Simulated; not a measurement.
# Y2Rh6, a composed functional: a self-consistent calculation at fixed positions

Program: an electronic-structure code (development build), plane waves with its own PAW datasets. The cell is a slab in vacuum. It was generated, and needn't be a real material.

## Input

Lengths are in Å, energies in eV and positions fractional. Keys for the starting density, mixing and convergence are left out.

```yaml
crystal:
  lattice:
    - [5.091369, 0.0, 0.0]
    - [0.230113, -4.710098, 0.0]
    - [0.0, 0.0, 21.08044373]
  atoms:
    - { symbol: "Y", position: [0.680358, 0.991278, 0.46819742] }
    - { symbol: "Y", position: [0.347133, 0.478605, 0.59455925] }
    - { symbol: Rh, position: [0.164689, 0.999994, 0.52982867] }
    - { symbol: Rh, position: [0.161994, 0.004511, 0.40321732] }
    - { symbol: Rh, position: [0.831108, 0.493008, 0.40333282] }
    - { symbol: Rh, position: [0.849146, 0.47467, 0.53007004] }
    - { symbol: Rh, position: [0.341133, 0.496828, 0.46628717] }
    - { symbol: Rh, position: [0.675568, 0.982564, 0.59678268] }
kpoints:
  mp_grid: { grid: [4, 4, 1], shift: [0.0, 0.5, 0.0] }
magnetization:
  spin_polarized: false
scf:
  occupations: { method: fermi_dirac }
  lower_state_search: "off"
hamiltonian:
  pseudopotentials: { kind: paw }
  xc: { exchange: pbe, correlation: lyp }
efield:
  axis: 3
  dipole_correction: true
  amplitude: 0.284
basis:
  ecutwfc: 420
```

## Result

- Free energy: -46094.6196 eV per cell, -5761.8275 eV per atom (its zero depends on the PAW datasets)
- Energy extrapolated to zero smearing: -46094.3971 eV per cell
- Valence electrons: 124
- k-points at the start of the run: 8
- Spin: not polarised

Electrons near each atom are the smooth valence density's integral over a sphere (radii in Å: Y 1.40, Rh 1.40). The spheres may overlap, only waves up to 11 Å⁻¹ are summed, and the values aren't ionic charges.

| Atom | Electrons |
|---|---|
| Y 1 | 9.19 |
| Y 2 | 9.01 |
| Rh 3 | 16.27 |
| Rh 4 | 16.04 |
| Rh 5 | 16.06 |
| Rh 6 | 16.28 |
| Rh 7 | 16.19 |
| Rh 8 | 16.13 |

Long-wave Fourier components of the smooth valence density, as its integral over the cell times exp(-iG·r), in electrons:

| h k l | d, Å | Re | Im |
|---|---|---|---|
| 0 0 1 | 21.080 | -111 | -3.03 |
| 0 0 2 | 10.540 | 75.5 | 4.57 |
| 0 0 3 | 7.027 | -33.0 | -3.71 |
| 0 0 4 | 5.270 | -2.26 | 0.56 |
| 1 0 0 | 5.085 | 7.81 | 1.26 |
| 1 0 1 | 4.944 | -11.6 | -9.29 |
| 1 0 -1 | 4.944 | -2.60 | 9.08 |
| 0 1 0 | 4.710 | 0.40 | -2.59 |
| 0 1 1 | 4.597 | 0.28 | 7.60 |
| 0 1 -1 | 4.597 | 1.13 | -2.71 |
| 1 0 2 | 4.580 | 12.7 | 10.3 |
| 1 0 -2 | 4.580 | -2.21 | -15.9 |
| 0 1 2 | 4.300 | -2.89 | -10.7 |
| 0 1 -2 | 4.300 | -3.99 | 6.58 |

This state isn't known to be the ground state.
